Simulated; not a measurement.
# Pb2Se6Li2Zn2, PBE: a self-consistent calculation at fixed positions

Program: an electronic-structure code (development build), plane waves with its own PAW datasets. The cell is a known structure type with other elements put in, at an estimated volume. It was generated, and needn't be a real material.

## Input

Lengths are in Å, energies in eV and positions fractional. Keys for the starting density, mixing and convergence are left out.

```yaml
crystal:
  lattice:
    - [3.844101, 0.0, 0.0]
    - [1.922051, -7.340498, 0.0]
    - [0.0, 0.0, -10.145107]
  atoms:
    - { symbol: Pb, position: [0.74095, 0.5181, 0.75] }
    - { symbol: Pb, position: [0.25905, 0.4819, 0.25] }
    - { symbol: Se, position: [0.3813, 0.2374, 0.9422] }
    - { symbol: Se, position: [0.6187, 0.7626, 0.4422] }
    - { symbol: Se, position: [0.6187, 0.7626, 0.0578] }
    - { symbol: Se, position: [0.3813, 0.2374, 0.5578] }
    - { symbol: Li, position: [0.0, 0.0, 0.0] }
    - { symbol: Li, position: [0.0, 0.0, 0.5] }
    - { symbol: Se, position: [0.05435, 0.8913, 0.75] }
    - { symbol: Se, position: [0.94565, 0.1087, 0.25] }
    - { symbol: Zn, position: [0.45945, 0.0811, 0.75] }
    - { symbol: Zn, position: [0.54055, 0.9189, 0.25] }
kpoints:
  mp_grid: { grid: [5, 3, 2], shift: [0.0, 0.5, 0.5] }
magnetization:
  spin_polarized: false
scf:
  occupations: { method: fermi_dirac }
  lower_state_search: "off"
hamiltonian:
  pseudopotentials: { kind: paw }
  xc: pbe
basis:
  ecutwfc: 420
```

## Result

- Free energy: -63679.8205 eV per cell, -5306.6517 eV per atom (its zero depends on the PAW datasets)
- Energy extrapolated to zero smearing: -63679.6952 eV per cell
- Valence electrons: 154
- k-points at the start of the run: 8
- Spin: not polarised

Electrons near each atom are the smooth valence density's integral over a sphere (radii in Å: Pb 1.40, Se 1.40, Li 1.40, Zn 1.40). The spheres may overlap, only waves up to 11 Å⁻¹ are summed, and the values aren't ionic charges.

| Atom | Electrons |
|---|---|
| Pb 1 | 11.72 |
| Pb 2 | 11.72 |
| Se 3 | 14.98 |
| Se 4 | 14.98 |
| Se 5 | 14.98 |
| Se 6 | 14.98 |
| Li 7 | 2.81 |
| Li 8 | 2.81 |
| Se 9 | 15.11 |
| Se 10 | 15.11 |
| Zn 11 | 11.77 |
| Zn 12 | 11.77 |

Long-wave Fourier components of the smooth valence density, as its integral over the cell times exp(-iG·r), in electrons:

| h k l | d, Å | Re | Im |
|---|---|---|---|
| 0 1 0 | 7.340 | 28.2 | 0.00 |
| 0 1 1 | 5.947 | 10.1 | 0.00 |
| 0 1 -1 | 5.947 | -10.1 | 0.00 |
| 0 0 2 | 5.073 | -23.6 | 0.00 |
| 0 1 2 | 4.173 | -10.5 | 0.00 |
| 0 1 -2 | 4.173 | -10.5 | 0.00 |
| 1 0 0 | 3.719 | -27.8 | 0.00 |
| 1 1 0 | 3.719 | -27.8 | 0.00 |
| 0 2 0 | 3.670 | -12.3 | 0.00 |
| 1 0 1 | 3.492 | 7.17 | 0.00 |
| 1 0 -1 | 3.492 | -7.17 | 0.00 |
| 1 1 1 | 3.492 | -7.17 | 0.00 |
| 1 1 -1 | 3.492 | 7.17 | 0.00 |
| 0 2 1 | 3.451 | -1.48 | 0.00 |

This state isn't known to be the ground state.
